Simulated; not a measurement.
# Rh6B2Gd2, PBE: a self-consistent calculation at fixed positions

Program: an electronic-structure code (development build), plane waves with its own PAW datasets. The cell is strained, with displaced atoms. It was generated, and needn't be a real material.

## Input

Lengths are in Å, energies in eV and positions fractional. Keys for the starting density, mixing and convergence are left out.

```yaml
crystal:
  lattice:
    - [8.323602, 0.001081, 0.031812]
    - [0.000541, 4.207426, 0.023618]
    - [0.015906, 0.023618, 4.191432]
  atoms:
    - { symbol: Rh, position: [0.035074, 0.493846, 0.524969], spin: 1.0 }
    - { symbol: Rh, position: [0.494364, 0.469115, 0.525797], spin: 1.0 }
    - { symbol: Rh, position: [0.231822, 0.005542, 0.497702], spin: 1.0 }
    - { symbol: Rh, position: [0.747518, 0.988108, 0.538402], spin: 1.0 }
    - { symbol: Rh, position: [0.250469, 0.473334, 0.014741], spin: 1.0 }
    - { symbol: Rh, position: [0.737055, 0.56485, 0.042864], spin: 1.0 }
    - { symbol: B, position: [0.264946, 0.459532, 0.514721] }
    - { symbol: B, position: [0.757822, 0.481913, 0.485543] }
    - { symbol: Gd, position: [0.015344, 0.019184, 0.980472], spin: 7.0 }
    - { symbol: Gd, position: [0.492551, 0.964677, 0.02593], spin: 7.0 }
kpoints:
  mp_grid: { grid: [2, 4, 4], shift: [0.0, 0.5, 0.0] }
magnetization:
  spin_polarized: true
scf:
  occupations: { method: cold, width: 0.0436 }
hamiltonian:
  pseudopotentials: { kind: paw }
  xc: pbe
basis:
  ecutwfc: 420
```

## Result

- Free energy: -57398.9388 eV per cell, -5739.8939 eV per atom (its zero depends on the PAW datasets)
- Energy extrapolated to zero smearing: -57398.9388 eV per cell
- Valence electrons: 144
- k-points at the start of the run: 16
- Spin: collinear
- Total spin moment of the cell: about 13.8 μB

Electrons near each atom are the smooth valence density's integral over a sphere (radii in Å: Rh 1.40, B 1.15, Gd 1.40). The spheres may overlap, only waves up to 11 Å⁻¹ are summed, and the values aren't ionic charges. The spin moments are the program's own, from other spheres that don't overlap.

| Atom | Electrons | Spin moment, μB |
|---|---|---|
| Rh 1 | 16.63 | -0.06 |
| Rh 2 | 16.58 | -0.05 |
| Rh 3 | 16.67 | -0.09 |
| Rh 4 | 16.43 | -0.05 |
| Rh 5 | 16.60 | -0.08 |
| Rh 6 | 16.54 | -0.02 |
| B 7 | 3.91 | 0.00 |
| B 8 | 3.31 | 0.00 |
| Gd 9 | 15.96 | 6.90 |
| Gd 10 | 15.92 | 6.89 |

Long-wave Fourier components of the smooth valence density, as its integral over the cell times exp(-iG·r), in electrons:

| h k l | d, Å | Re | Im |
|---|---|---|---|
| 1 0 0 | 8.323 | -0.33 | -6.36 |
| 0 1 0 | 4.207 | -3.00 | 1.06 |
| 0 0 1 | 4.191 | -4.23 | 1.89 |
| 2 0 0 | 4.162 | -5.19 | -11.0 |
| 1 1 0 | 3.755 | -6.36 | -0.33 |
| 1 0 1 | 3.755 | -1.95 | 4.87 |
| 1 -1 0 | 3.755 | 11.5 | 5.06 |
| 1 0 -1 | 3.732 | -1.79 | -2.31 |
| 0 1 1 | 2.986 | 4.46 | 8.20 |
| 2 0 1 | 2.964 | 3.39 | 7.68 |
| 2 1 0 | 2.959 | 2.04 | -2.49 |
| 2 -1 0 | 2.958 | 1.57 | 4.80 |
| 0 1 -1 | 2.953 | 0.98 | 3.58 |
| 2 0 -1 | 2.942 | 2.21 | -0.78 |

This state isn't known to be the ground state.
